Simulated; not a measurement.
# Te4K4Mn2, a composed functional: a self-consistent calculation at fixed positions

Program: an electronic-structure code (development build), plane waves with its own PAW datasets. The cell is a slab in vacuum. It was generated, and needn't be a real material.

## Input

Lengths are in Å, energies in eV and positions fractional. Keys for the starting density, mixing and convergence are left out.

```yaml
crystal:
  lattice:
    - [8.720141, 0.0, 0.0]
    - [-2.952406, 6.348845, 0.0]
    - [0.0, 0.0, 14.598267]
  atoms:
    - { symbol: Te, position: [0.198919, 0.10008, 0.419893] }
    - { symbol: Te, position: [0.366216, 0.189169, 0.13838] }
    - { symbol: Te, position: [0.533002, 0.762678, 0.317753] }
    - { symbol: Te, position: [0.02474, 0.514846, 0.236678] }
    - { symbol: K, position: [0.656578, 0.346538, 0.361309] }
    - { symbol: K, position: [0.905073, 0.956297, 0.192983] }
    - { symbol: K, position: [0.738764, 0.380972, 0.038939] }
    - { symbol: K, position: [0.359832, 0.680313, 0.060196] }
    - { symbol: Mn, position: [0.272536, 0.38315, 0.274931] }
    - { symbol: Mn, position: [0.271043, 0.892355, 0.276224] }
kpoints:
  mp_grid: { grid: [3, 3, 1], shift: [0.5, 0.0, 0.0] }
magnetization:
  spin_polarized: false
scf:
  occupations: { method: fermi_dirac }
  lower_state_search: "off"
hamiltonian:
  pseudopotentials: { kind: paw }
  xc: { exchange: { pbe: 0.76, b88: 0.24 }, correlation: lda }
basis:
  ecutwfc: 420
```

## Result

- Free energy: -42272.7095 eV per cell, -4227.2710 eV per atom (its zero depends on the PAW datasets)
- Energy extrapolated to zero smearing: -42272.4102 eV per cell
- Valence electrons: 130
- k-points at the start of the run: 5
- Spin: not polarised

Electrons near each atom are the smooth valence density's integral over a sphere (radii in Å: Te 1.40, K 1.40, Mn 1.40). The spheres may overlap, only waves up to 11 Å⁻¹ are summed, and the values aren't ionic charges.

| Atom | Electrons |
|---|---|
| Te 1 | 14.06 |
| Te 2 | 14.17 |
| Te 3 | 14.12 |
| Te 4 | 14.18 |
| K 5 | 7.81 |
| K 6 | 7.82 |
| K 7 | 7.82 |
| K 8 | 7.80 |
| Mn 9 | 14.14 |
| Mn 10 | 14.12 |

Long-wave Fourier components of the smooth valence density, as its integral over the cell times exp(-iG·r), in electrons:

| h k l | d, Å | Re | Im |
|---|---|---|---|
| 0 0 1 | 14.598 | 0.21 | -98.5 |
| 1 0 0 | 7.907 | -12.3 | -39.5 |
| 0 0 2 | 7.299 | -39.8 | 8.55 |
| 1 0 1 | 6.953 | -35.4 | 14.2 |
| 1 0 -1 | 6.953 | 30.1 | 0.56 |
| 1 -1 0 | 6.454 | 2.60 | -10.4 |
| 0 1 0 | 6.349 | -1.36 | -9.06 |
| 1 -1 1 | 5.903 | -13.6 | -1.40 |
| 1 -1 -1 | 5.903 | -8.30 | 0.00 |
| 0 1 1 | 5.822 | -13.1 | 1.02 |
| 0 1 -1 | 5.822 | -9.10 | -2.92 |
| 1 0 2 | 5.363 | -1.82 | 12.7 |
| 1 0 -2 | 5.363 | -7.70 | 23.1 |
| 0 0 3 | 4.866 | 16.8 | 8.42 |

This state isn't known to be the ground state.
